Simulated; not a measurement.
# Pb8Ir7B, PBE: a self-consistent calculation at fixed positions

Program: an electronic-structure code (development build), plane waves with its own PAW datasets. The cell is a crystal's, with a point defect. It was generated, and needn't be a real material.

## Input

Lengths are in Å, energies in eV and positions fractional. Keys for the starting density, mixing and convergence are left out.

```yaml
crystal:
  lattice:
    - [3.917894, -0.089276, -5.50168]
    - [-4.087878, 6.983801, -0.011014]
    - [4.026794, -0.04413, 5.579804]
  atoms:
    - { symbol: Pb, position: [0.078232, 0.348998, 0.335026] }
    - { symbol: Pb, position: [0.047968, 0.830769, 0.278352] }
    - { symbol: Pb, position: [0.568358, 0.338503, 0.812537] }
    - { symbol: Pb, position: [0.534212, 0.823844, 0.777396] }
    - { symbol: Pb, position: [0.46178, 0.154476, 0.20207] }
    - { symbol: Pb, position: [0.47971, 0.668796, 0.245085] }
    - { symbol: Pb, position: [0.940685, 0.148111, 0.670386] }
    - { symbol: Pb, position: [0.984752, 0.669771, 0.706136] }
    - { symbol: Ir, position: [0.983753, 0.996496, 0.977318] }
    - { symbol: Ir, position: [0.986307, 0.497856, 0.005927] }
    - { symbol: Ir, position: [0.53683, 0.011328, 0.513337] }
    - { symbol: Ir, position: [0.483332, 0.498707, 0.497757] }
    - { symbol: Ir, position: [0.236032, 0.012098, 0.728578] }
    - { symbol: Ir, position: [0.268265, 0.518209, 0.742355] }
    - { symbol: Ir, position: [0.750323, 0.996194, 0.251082] }
    - { symbol: B, position: [0.756309, 0.495884, 0.240304] }
kpoints:
  mp_grid: { grid: [3, 3, 3], shift: [0.5, 0.5, 0.5] }
magnetization:
  spin_polarized: false
scf:
  occupations: { method: fermi_dirac }
  lower_state_search: "off"
hamiltonian:
  pseudopotentials: { kind: paw }
  xc: pbe
basis:
  ecutwfc: 420
```

## Result

- Free energy: -178940.5285 eV per cell, -11183.7830 eV per atom (its zero depends on the PAW datasets)
- Energy extrapolated to zero smearing: -178940.3967 eV per cell
- Valence electrons: 234
- k-points at the start of the run: 14
- Spin: not polarised

Electrons near each atom are the smooth valence density's integral over a sphere (radii in Å: Pb 1.40, Ir 1.40, B 1.15). The spheres may overlap, only waves up to 11 Å⁻¹ are summed, and the values aren't ionic charges.

| Atom | Electrons |
|---|---|
| Pb 1 | 12.58 |
| Pb 2 | 12.30 |
| Pb 3 | 12.43 |
| Pb 4 | 12.50 |
| Pb 5 | 12.25 |
| Pb 6 | 12.32 |
| Pb 7 | 12.67 |
| Pb 8 | 12.28 |
| Ir 9 | 16.13 |
| Ir 10 | 16.18 |
| Ir 11 | 16.45 |
| Ir 12 | 16.47 |
| Ir 13 | 16.23 |
| Ir 14 | 16.44 |
| Ir 15 | 16.33 |
| B 16 | 2.38 |

Long-wave Fourier components of the smooth valence density, as its integral over the cell times exp(-iG·r), in electrons:

| h k l | d, Å | Re | Im |
|---|---|---|---|
| 0 1 0 | 6.914 | 12.9 | 2.56 |
| 0 1 -1 | 5.946 | -0.48 | 9.99 |
| 1 -1 0 | 5.876 | 0.92 | 16.7 |
| 0 0 1 | 5.843 | -9.13 | 14.1 |
| 1 0 0 | 5.734 | -0.90 | -7.98 |
| 1 0 -1 | 5.540 | 10.7 | 3.80 |
| 1 -1 -1 | 4.341 | -11.0 | -11.4 |
| 1 1 -1 | 4.305 | -11.3 | -10.1 |
| 1 -1 1 | 3.970 | 8.04 | -12.8 |
| 0 2 -1 | 3.804 | -5.72 | -6.02 |
| 1 -2 0 | 3.797 | 5.23 | -9.15 |
| 0 1 1 | 3.724 | -0.66 | -5.85 |
| 1 1 0 | 3.683 | 4.46 | 16.7 |
| 1 -2 1 | 3.494 | 46.5 | 11.4 |

This state isn't known to be the ground state.
